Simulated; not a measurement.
# MgLiGeAu, LDA: a self-consistent calculation at fixed positions

Program: an electronic-structure code (development build), plane waves with its own PAW datasets. The cell is a known structure type with other elements put in, then strained and with its atoms displaced. It was generated, and needn't be a real material.

## Input

Lengths are in Å, energies in eV and positions fractional. Keys for the starting density, mixing and convergence are left out.

```yaml
crystal:
  lattice:
    - [0.080527, 2.95071, 3.040872]
    - [3.036086, 0.092232, 3.029166]
    - [3.151478, 3.054397, -0.02316]
  atoms:
    - { symbol: Mg, position: [0.652351, 0.395542, 0.439871] }
    - { symbol: Li, position: [0.712131, 0.773131, 0.742917] }
    - { symbol: Ge, position: [0.999687, 0.043978, 0.958965] }
    - { symbol: Au, position: [0.366681, 0.241288, 0.231606] }
kpoints:
  mp_grid: { grid: [5, 5, 5], shift: [0.5, 0.0, 0.5] }
magnetization:
  spin_polarized: false
scf:
  occupations: { method: fermi_dirac }
  lower_state_search: "off"
hamiltonian:
  pseudopotentials: { kind: paw }
  xc: lda
basis:
  ecutwfc: 420
```

## Result

- Free energy: -19183.5782 eV per cell, -4795.8945 eV per atom (its zero depends on the PAW datasets)
- Energy extrapolated to zero smearing: -19183.5697 eV per cell
- Valence electrons: 46
- k-points at the start of the run: 63
- Spin: not polarised

Electrons near each atom are the smooth valence density's integral over a sphere (radii in Å: Mg 1.40, Li 1.40, Ge 1.40, Au 1.40). The spheres may overlap, only waves up to 11 Å⁻¹ are summed, and the values aren't ionic charges.

| Atom | Electrons |
|---|---|
| Mg 1 | 9.65 |
| Li 2 | 3.30 |
| Ge 3 | 13.59 |
| Au 4 | 18.37 |

Long-wave Fourier components of the smooth valence density, as its integral over the cell times exp(-iG·r), in electrons:

| h k l | d, Å | Re | Im |
|---|---|---|---|
| 0 0 1 | 3.578 | 4.64 | -11.4 |
| 1 1 1 | 3.542 | 10.4 | 8.42 |
| 1 0 0 | 3.415 | -3.10 | -1.52 |
| 0 1 0 | 3.399 | 5.06 | -18.4 |
| 0 1 1 | 3.049 | -0.14 | 4.19 |
| 1 1 0 | 3.046 | 5.18 | 2.47 |
| 1 0 1 | 2.952 | 4.05 | 4.76 |
| 1 1 2 | 2.193 | 21.8 | 1.28 |
| 1 0 -1 | 2.167 | 15.6 | -13.5 |
| 1 2 1 | 2.143 | 20.1 | -2.01 |
| 0 1 -1 | 2.123 | 21.5 | -2.98 |
| 2 1 1 | 2.116 | 14.7 | -11.4 |
| 1 -1 0 | 2.055 | 13.3 | -8.41 |
| 0 1 2 | 1.873 | 4.01 | 0.71 |

This state isn't known to be the ground state.
